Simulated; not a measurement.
# IrScSr2O6, PBE +U with spin-orbit coupling: a self-consistent calculation at fixed positions

Program: an electronic-structure code (development build), plane waves with its own PAW datasets. The cell is a known structure type with other elements put in, at an estimated volume. It was generated, and needn't be a real material.

## Input

Lengths are in Å, energies in eV and positions fractional. Keys for the starting density, mixing and convergence are left out.

```yaml
crystal:
  lattice:
    - [0.0, 4.0440163, 4.0440163]
    - [4.0440163, 0.0, 4.0440163]
    - [4.0440163, 4.0440163, 0.0]
  atoms:
    - { symbol: Ir, position: [0.0, 0.0, 0.0] }
    - { symbol: Sc, position: [0.5, 0.5, 0.5] }
    - { symbol: Sr, position: [0.25, 0.25, 0.25] }
    - { symbol: Sr, position: [0.75, 0.75, 0.75] }
    - { symbol: O, position: [0.762115659, 0.237884341, 0.237884341] }
    - { symbol: O, position: [0.237884341, 0.762115659, 0.762115659] }
    - { symbol: O, position: [0.237884341, 0.762115659, 0.237884341] }
    - { symbol: O, position: [0.762115659, 0.237884341, 0.762115659] }
    - { symbol: O, position: [0.237884341, 0.237884341, 0.762115659] }
    - { symbol: O, position: [0.762115659, 0.762115659, 0.237884341] }
kpoints:
  mp_grid: { grid: [4, 4, 4], shift: [0.0, 0.0, 0.0] }
magnetization:
  noncollinear: true
  spin_orbit: true
scf:
  occupations: { method: fermi_dirac, width: 0.0845 }
hamiltonian:
  pseudopotentials: { kind: paw_fr }
  xc: pbe
  hubbard:
    projectors: all-electron-ortho-atomic
    sites: [{ species: Ir, l: d, u: 2.46, j: 0.55 }]
basis:
  ecutwfc: 420
```

## Result

- Free energy: -24604.7726 eV per cell, -2460.4773 eV per atom (its zero depends on the PAW datasets)
- Energy extrapolated to zero smearing: -24604.7490 eV per cell
- Valence electrons: 84
- k-points at the start of the run: 8
- Spin: spinor wavefunctions, with every site's spin moment under 0.01 μB

Electrons near each atom are the smooth valence density's integral over a sphere (radii in Å: Ir 1.40, Sc 1.40, Sr 1.40, O 0.95). The spheres may overlap, only waves up to 11 Å⁻¹ are summed, and the values aren't ionic charges.

| Atom | Electrons |
|---|---|
| Ir 1 | 17.00 |
| Sc 2 | 9.99 |
| Sr 3 | 7.99 |
| Sr 4 | 7.99 |
| O 5 | 5.73 |
| O 6 | 5.73 |
| O 7 | 5.73 |
| O 8 | 5.73 |
| O 9 | 5.73 |
| O 10 | 5.73 |

Eigenvalues of the Hubbard occupation matrices (spin and orbital together):

- Ir 1 5d: 0.47 0.47 0.47 0.47 0.52 0.52 0.96 0.96 0.96 0.96

Long-wave Fourier components of the smooth valence density, as the integral over the cell of the density times exp(-iG·r), in electrons:

| h k l | d, Å | Re | Im |
|---|---|---|---|
| 0 0 1 | 4.670 | 7.22 | 0.00 |
| 0 1 0 | 4.670 | 7.22 | 0.00 |
| 1 0 0 | 4.670 | 7.22 | 0.00 |
| 1 1 1 | 4.670 | 7.22 | 0.00 |
| 0 1 1 | 4.044 | 18.0 | 0.00 |
| 1 0 1 | 4.044 | 18.0 | 0.00 |
| 1 1 0 | 4.044 | 18.0 | 0.00 |
| 0 1 -1 | 2.860 | 15.4 | 0.00 |
| 1 0 -1 | 2.860 | 15.4 | 0.00 |
| 1 1 2 | 2.860 | 15.4 | 0.00 |
| 1 2 1 | 2.860 | 15.4 | 0.00 |
| 1 -1 0 | 2.860 | 15.4 | 0.00 |
| 2 1 1 | 2.860 | 15.4 | 0.00 |
| 0 1 2 | 2.439 | 1.98 | 0.00 |

This state isn't known to be the ground state.
